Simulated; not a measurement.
# Cs2Tm2Zn2Te6, PBE: a self-consistent calculation at fixed positions

Program: an electronic-structure code (development build), plane waves with its own PAW datasets. The cell is a slab in vacuum. It was generated, and needn't be a real material.

## Input

Lengths are in Å, energies in eV and positions fractional. Keys for the starting density, mixing and convergence are left out.

```yaml
crystal:
  lattice:
    - [10.945481, 0.0, 0.0]
    - [0.095172, -8.569393, 0.0]
    - [0.0, 0.0, 20.80038388]
  atoms:
    - { symbol: Cs, position: [0.729727, 0.581561, 0.48596158] }
    - { symbol: Cs, position: [0.251604, 0.61564, 0.5913537] }
    - { symbol: Tm, position: [0.999092, 0.120315, 0.53815515] }
    - { symbol: Tm, position: [0.503525, 0.072007, 0.53541568] }
    - { symbol: Zn, position: [0.755109, 0.099383, 0.43284034] }
    - { symbol: Zn, position: [0.240783, 0.945884, 0.44738287] }
    - { symbol: Te, position: [0.95104, 0.286695, 0.42472066] }
    - { symbol: Te, position: [0.429409, 0.783816, 0.45336008] }
    - { symbol: Te, position: [0.043092, 0.798863, 0.45753588] }
    - { symbol: Te, position: [0.561832, 0.24216, 0.40864631] }
    - { symbol: Te, position: [0.737112, 0.992883, 0.54803077] }
    - { symbol: Te, position: [0.241875, 0.206056, 0.52670159] }
kpoints:
  mp_grid: { grid: [2, 2, 1], shift: [0.0, 0.5, 0.0] }
magnetization:
  spin_polarized: false
scf:
  occupations: { method: gaussian, width: 0.0287 }
  lower_state_search: "off"
hamiltonian:
  pseudopotentials: { kind: paw }
  xc: pbe
efield:
  axis: 3
  dipole_correction: true
basis:
  ecutwfc: 420
```

## Result

- Free energy: -85687.6158 eV per cell, -7140.6346 eV per atom (its zero depends on the PAW datasets)
- Energy extrapolated to zero smearing: -85687.5981 eV per cell
- Valence electrons: 184
- k-points at the start of the run: 2
- Spin: not polarised

Electrons near each atom are the smooth valence density's integral over a sphere (radii in Å: Cs 1.40, Tm 1.40, Zn 1.40, Te 1.40). The spheres may overlap, only waves up to 11 Å⁻¹ are summed, and the values aren't ionic charges.

| Atom | Electrons |
|---|---|
| Cs 1 | 6.69 |
| Cs 2 | 6.68 |
| Tm 3 | 20.92 |
| Tm 4 | 20.92 |
| Zn 5 | 11.22 |
| Zn 6 | 11.22 |
| Te 7 | 14.11 |
| Te 8 | 14.15 |
| Te 9 | 14.11 |
| Te 10 | 14.11 |
| Te 11 | 14.32 |
| Te 12 | 14.21 |

Long-wave Fourier components of the smooth valence density, as the integral over the cell of the density times exp(-iG·r), in electrons:

| h k l | d, Å | Re | Im |
|---|---|---|---|
| 0 0 1 | 20.800 | -171 | -11.8 |
| 1 0 0 | 10.945 | 0.85 | 0.34 |
| 0 0 2 | 10.400 | 136 | 19.2 |
| 1 0 1 | 9.686 | 4.47 | 1.33 |
| 1 0 -1 | 9.686 | -7.46 | -0.59 |
| 0 1 0 | 8.569 | 66.7 | -32.6 |
| 0 1 1 | 7.923 | -66.8 | 31.7 |
| 0 1 -1 | 7.923 | -61.2 | 26.5 |
| 1 0 2 | 7.539 | -5.79 | -3.18 |
| 1 0 -2 | 7.539 | 11.7 | -1.49 |
| 0 0 3 | 6.934 | -88.3 | -19.2 |
| 1 1 0 | 6.784 | 11.3 | -0.39 |
| 1 -1 0 | 6.711 | -21.6 | 11.4 |
| 0 1 2 | 6.614 | 57.3 | -26.1 |

This state isn't known to be the ground state. Spin polarisation was switched off, and a magnetic state may lie much lower.
